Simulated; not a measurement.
# PdPt9Sr2, PBE: a self-consistent calculation at fixed positions

Program: an electronic-structure code (development build), plane waves with its own PAW datasets. The cell is a crystal's, with a point defect. It was generated, and needn't be a real material.

## Input

Lengths are in Å, energies in eV and positions fractional. Keys for the starting density, mixing and convergence are left out.

```yaml
crystal:
  lattice:
    - [5.530567, 0.006714, 0.011496]
    - [-2.75947, 4.774856, 0.047839]
    - [0.018592, 0.100068, 8.972393]
  atoms:
    - { symbol: Pd, position: [0.49022, 0.987696, 0.240062] }
    - { symbol: Pt, position: [0.510242, 0.995228, 0.750761] }
    - { symbol: Pt, position: [0.510294, 0.490303, 0.246014] }
    - { symbol: Pt, position: [0.484343, 0.496712, 0.76494] }
    - { symbol: Pt, position: [0.009576, 0.4986, 0.237421] }
    - { symbol: Pt, position: [0.0041, 0.466533, 0.748797] }
    - { symbol: Pt, position: [0.321646, 0.662636, 0.992308] }
    - { symbol: Pt, position: [0.354032, 0.70961, 0.502821] }
    - { symbol: Pt, position: [0.652884, 0.319219, 0.000901] }
    - { symbol: Pt, position: [0.684696, 0.32573, 0.485727] }
    - { symbol: Sr, position: [0.017663, 0.010053, 0.005469] }
    - { symbol: Sr, position: [0.998065, 0.008505, 0.512948] }
kpoints:
  mp_grid: { grid: [4, 4, 2], shift: [0.5, 0.5, 0.5] }
magnetization:
  spin_polarized: false
scf:
  occupations: { method: fermi_dirac, width: 0.0329 }
  lower_state_search: "off"
hamiltonian:
  pseudopotentials: { kind: paw }
  xc: pbe
basis:
  ecutwfc: 420
```

## Result

- Free energy: -126773.7044 eV per cell, -10564.4754 eV per atom (its zero depends on the PAW datasets)
- Energy extrapolated to zero smearing: -126773.6824 eV per cell
- Valence electrons: 200
- k-points at the start of the run: 16
- Spin: not polarised

Electrons near each atom are the smooth valence density's integral over a sphere (radii in Å: Pd 1.40, Pt 1.40, Sr 1.40). The spheres may overlap, only waves up to 11 Å⁻¹ are summed, and the values aren't ionic charges.

| Atom | Electrons |
|---|---|
| Pd 1 | 17.37 |
| Pt 2 | 17.02 |
| Pt 3 | 16.93 |
| Pt 4 | 17.00 |
| Pt 5 | 16.96 |
| Pt 6 | 16.98 |
| Pt 7 | 17.05 |
| Pt 8 | 16.92 |
| Pt 9 | 17.00 |
| Pt 10 | 16.91 |
| Sr 11 | 8.07 |
| Sr 12 | 8.06 |

Long-wave Fourier components of the smooth valence density, as its integral over the cell times exp(-iG·r), in electrons:

| h k l | d, Å | Re | Im |
|---|---|---|---|
| 0 0 1 | 8.971 | 4.43 | -0.21 |
| 1 0 0 | 4.791 | -44.9 | -1.80 |
| 1 -1 0 | 4.782 | -48.7 | 5.31 |
| 0 1 0 | 4.777 | -38.6 | -3.23 |
| 0 0 2 | 4.485 | -15.0 | -0.53 |
| 0 1 1 | 4.256 | -3.96 | -1.58 |
| 1 0 1 | 4.253 | 0.34 | -2.74 |
| 1 -1 -1 | 4.233 | 10.5 | -2.66 |
| 1 -1 1 | 4.206 | -5.42 | 0.29 |
| 1 0 -1 | 4.201 | -3.59 | -4.82 |
| 0 1 -1 | 4.178 | -5.77 | -2.27 |
| 0 1 2 | 3.307 | 14.3 | -1.59 |
| 1 0 2 | 3.299 | 9.30 | -3.13 |
| 1 -1 -2 | 3.284 | 6.35 | -6.45 |

This state isn't known to be the ground state.
